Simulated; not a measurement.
# CePd3B, a composed functional: a self-consistent calculation at fixed positions

Program: an electronic-structure code (development build), plane waves with its own PAW datasets. The cell matches entry 1511029 of the Crystallography Open Database, at 0.974 times its volume per atom.

## Input

Lengths are in Å, energies in eV and positions fractional. Keys for the starting density, mixing and convergence are left out.

```yaml
crystal:
  lattice:
    - [4.16862938, 0.0, 0.0]
    - [0.0, 4.16862938, 0.0]
    - [0.0, 0.0, 4.16862938]
  atoms:
    - { symbol: Ce, position: [0.0, 0.0, 0.0], spin: 1.0 }
    - { symbol: Pd, position: [0.0, 0.5, 0.5], spin: -1.0 }
    - { symbol: Pd, position: [0.5, 0.0, 0.5], spin: 1.0 }
    - { symbol: Pd, position: [0.5, 0.5, 0.0], spin: -1.0 }
    - { symbol: B, position: [0.5, 0.5, 0.5] }
kpoints:
  mp_grid: { grid: [4, 4, 4], shift: [0, 0, 0] }
magnetization:
  spin_polarized: true
scf:
  occupations: { method: cold, width: 0.27 }
hamiltonian:
  pseudopotentials: { kind: paw }
  xc:
    exchange: pbe
    correlation: pbe
    exx: [{ coeff: 0.374, omega: 0.787 }, { coeff: 0.094 }]
basis:
  ecutwfc: 420
```

## Result

- Free energy: -27667.8926 eV per cell, -5533.5785 eV per atom (its zero depends on the PAW datasets)
- Energy extrapolated to zero smearing: -27667.9024 eV per cell
- Valence electrons: 69
- k-points at the start of the run: 18
- Spin: collinear
- Total spin moment of the cell: about 0.7 μB

Electrons near each atom are the smooth valence density's integral over a sphere (radii in Å: Ce 1.40, Pd 1.40, B 1.15). The spheres may overlap, only waves up to 11 Å⁻¹ are summed, and the values aren't ionic charges. The spin moments are the program's own, from other spheres that don't overlap.

| Atom | Electrons | Spin moment, μB |
|---|---|---|
| Ce 1 | 9.45 | 0.95 |
| Pd 2 | 17.76 | -0.04 |
| Pd 3 | 17.76 | -0.08 |
| Pd 4 | 17.76 | -0.04 |
| B 5 | 3.37 | -0.03 |

Long-wave Fourier components of the smooth valence density, as its integral over the cell times exp(-iG·r), in electrons:

| h k l | d, Å | Re | Im |
|---|---|---|---|
| 0 0 1 | 4.169 | -9.21 | 0.00 |
| 0 1 0 | 4.169 | -9.20 | 0.00 |
| 1 0 0 | 4.169 | -9.21 | 0.00 |
| 0 1 1 | 2.948 | -5.80 | 0.00 |
| 0 1 -1 | 2.948 | -5.80 | 0.00 |
| 1 0 1 | 2.948 | -5.82 | 0.00 |
| 1 0 -1 | 2.948 | -5.82 | 0.00 |
| 1 1 0 | 2.948 | -5.80 | 0.00 |
| 1 -1 0 | 2.948 | -5.80 | 0.00 |
| 1 1 1 | 2.407 | 30.3 | 0.00 |
| 1 1 -1 | 2.407 | 30.3 | 0.00 |
| 1 -1 1 | 2.407 | 30.3 | 0.00 |
| 1 -1 -1 | 2.407 | 30.3 | 0.00 |
| 0 0 2 | 2.084 | 25.9 | 0.00 |

This state isn't known to be the ground state. An open f shell has many self-consistent states, and a run often ends in a higher one.
